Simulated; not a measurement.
# F6FeRb2K, a composed functional: a self-consistent calculation at fixed positions

Program: an electronic-structure code (development build), plane waves with its own PAW datasets. The cell is a known structure type with other elements put in, at an estimated volume. It was generated, and needn't be a real material.

## Input

Lengths are in Å, energies in eV and positions fractional. Keys for the starting density, mixing and convergence are left out.

```yaml
crystal:
  lattice:
    - [0.0, 4.40379552, 4.40379552]
    - [4.40379552, 0.0, 4.40379552]
    - [4.40379552, 4.40379552, 0.0]
  atoms:
    - { symbol: F, position: [0.7807, 0.2193, 0.2193] }
    - { symbol: F, position: [0.2193, 0.7807, 0.2193] }
    - { symbol: F, position: [0.2193, 0.7807, 0.7807] }
    - { symbol: F, position: [0.7807, 0.2193, 0.7807] }
    - { symbol: F, position: [0.2193, 0.2193, 0.7807] }
    - { symbol: F, position: [0.7807, 0.7807, 0.2193] }
    - { symbol: Fe, position: [0.0, 0.0, 0.0] }
    - { symbol: Rb, position: [0.25, 0.25, 0.25] }
    - { symbol: Rb, position: [0.75, 0.75, 0.75] }
    - { symbol: K, position: [0.5, 0.5, 0.5] }
kpoints:
  mp_grid: { grid: [4, 4, 4], shift: [0.0, 0.0, 0.0] }
magnetization:
  spin_polarized: false
scf:
  occupations: { method: fermi_dirac }
  lower_state_search: "off"
hamiltonian:
  pseudopotentials: { kind: paw }
  xc: { exchange: r2scan, correlation: pbesol }
basis:
  ecutwfc: 500
```

## Result

- Free energy: -17482.8021 eV per cell, -1748.2802 eV per atom (its zero depends on the PAW datasets)
- Energy extrapolated to zero smearing: -17482.6679 eV per cell
- Valence electrons: 85
- k-points at the start of the run: 8
- Spin: not polarised

Electrons near each atom are the smooth valence density's integral over a sphere (radii in Å: F 0.96, Fe 1.40, Rb 1.40, K 1.40). The spheres may overlap, only waves up to 11 Å⁻¹ are summed, and the values aren't ionic charges.

| Atom | Electrons |
|---|---|
| F 1 | 6.74 |
| F 2 | 6.74 |
| F 3 | 6.74 |
| F 4 | 6.74 |
| F 5 | 6.74 |
| F 6 | 6.74 |
| Fe 7 | 16.26 |
| Rb 8 | 7.45 |
| Rb 9 | 7.45 |
| K 10 | 7.95 |

Long-wave Fourier components of the smooth valence density, as its integral over the cell times exp(-iG·r), in electrons:

| h k l | d, Å | Re | Im |
|---|---|---|---|
| 0 0 1 | 5.085 | 14.2 | 0.00 |
| 0 1 0 | 5.085 | 14.2 | 0.00 |
| 1 0 0 | 5.085 | 14.2 | 0.00 |
| 1 1 1 | 5.085 | 14.2 | 0.00 |
| 0 1 1 | 4.404 | 21.4 | 0.00 |
| 1 0 1 | 4.404 | 21.4 | 0.00 |
| 1 1 0 | 4.404 | 21.4 | 0.00 |
| 0 1 -1 | 3.114 | 15.7 | 0.00 |
| 1 0 -1 | 3.114 | 15.7 | 0.00 |
| 1 1 2 | 3.114 | 15.7 | 0.00 |
| 1 -1 0 | 3.114 | 15.7 | 0.00 |
| 1 2 1 | 3.114 | 15.7 | 0.00 |
| 2 1 1 | 3.114 | 15.7 | 0.00 |
| 1 1 -1 | 2.656 | 4.23 | 0.00 |

This state isn't known to be the ground state.
